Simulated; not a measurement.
# Ce2Cr2Ge6, LDA: a self-consistent calculation at fixed positions

Program: an electronic-structure code (development build), plane waves with its own PAW datasets. The cell is strained, with displaced atoms. It was generated, and needn't be a real material.

## Input

Lengths are in Å, energies in eV and positions fractional. Keys for the starting density, mixing and convergence are left out.

```yaml
crystal:
  lattice:
    - [6.081247, -0.295668, -0.108053]
    - [-3.29668, 5.534671, -0.034398]
    - [-0.100537, -0.095001, 5.67704]
  atoms:
    - { symbol: Ce, position: [0.331648, 0.731437, 0.755259] }
    - { symbol: Ce, position: [0.730113, 0.318674, 0.236789] }
    - { symbol: Cr, position: [0.949906, 0.009044, 0.964852] }
    - { symbol: Cr, position: [0.956366, 0.953884, 0.507952] }
    - { symbol: Ge, position: [0.235017, 0.430916, 0.293569] }
    - { symbol: Ge, position: [0.789739, 0.200273, 0.769488] }
    - { symbol: Ge, position: [0.628625, 0.813105, 0.253153] }
    - { symbol: Ge, position: [0.760237, 0.553745, 0.710346] }
    - { symbol: Ge, position: [0.222027, 0.847793, 0.235798] }
    - { symbol: Ge, position: [0.362412, 0.204258, 0.714958] }
kpoints:
  mp_grid: { grid: [4, 4, 3], shift: [0.5, 0.0, 0.0] }
magnetization:
  spin_polarized: false
scf:
  occupations: { method: gaussian, width: 0.0105 }
  lower_state_search: "off"
hamiltonian:
  pseudopotentials: { kind: paw }
  xc: lda
basis:
  ecutwfc: 420
```

## Result

- Free energy: -44736.4054 eV per cell, -4473.6405 eV per atom (its zero depends on the PAW datasets)
- Energy extrapolated to zero smearing: -44736.4049 eV per cell
- Valence electrons: 136
- k-points at the start of the run: 24
- Spin: not polarised

Electrons near each atom are the smooth valence density's integral over a sphere (radii in Å: Ce 1.40, Cr 1.40, Ge 1.40). The spheres may overlap, only waves up to 11 Å⁻¹ are summed, and the values aren't ionic charges.

| Atom | Electrons |
|---|---|
| Ce 1 | 9.43 |
| Ce 2 | 9.45 |
| Cr 3 | 13.52 |
| Cr 4 | 13.75 |
| Ge 5 | 13.11 |
| Ge 6 | 13.43 |
| Ge 7 | 13.53 |
| Ge 8 | 13.36 |
| Ge 9 | 13.08 |
| Ge 10 | 13.35 |

Long-wave Fourier components of the smooth valence density, as its integral over the cell times exp(-iG·r), in electrons:

| h k l | d, Å | Re | Im |
|---|---|---|---|
| 0 0 1 | 5.672 | -5.99 | 3.07 |
| 1 -1 0 | 5.508 | 9.10 | 3.37 |
| 0 1 0 | 5.365 | 15.7 | 0.37 |
| 1 0 0 | 5.069 | 8.79 | 7.44 |
| 1 -1 -1 | 3.984 | -24.4 | 3.26 |
| 0 1 -1 | 3.969 | -13.9 | -2.45 |
| 1 -1 1 | 3.920 | 11.0 | 7.93 |
| 1 0 -1 | 3.874 | 16.4 | 1.49 |
| 0 1 1 | 3.830 | 24.8 | -1.73 |
| 1 0 1 | 3.691 | -14.1 | 4.36 |
| 1 -2 0 | 3.220 | 15.2 | 1.03 |
| 2 -1 0 | 3.029 | 8.49 | 3.20 |
| 1 1 0 | 2.957 | 16.9 | 0.77 |
| 0 0 2 | 2.836 | -43.3 | -0.03 |

This state isn't known to be the ground state.
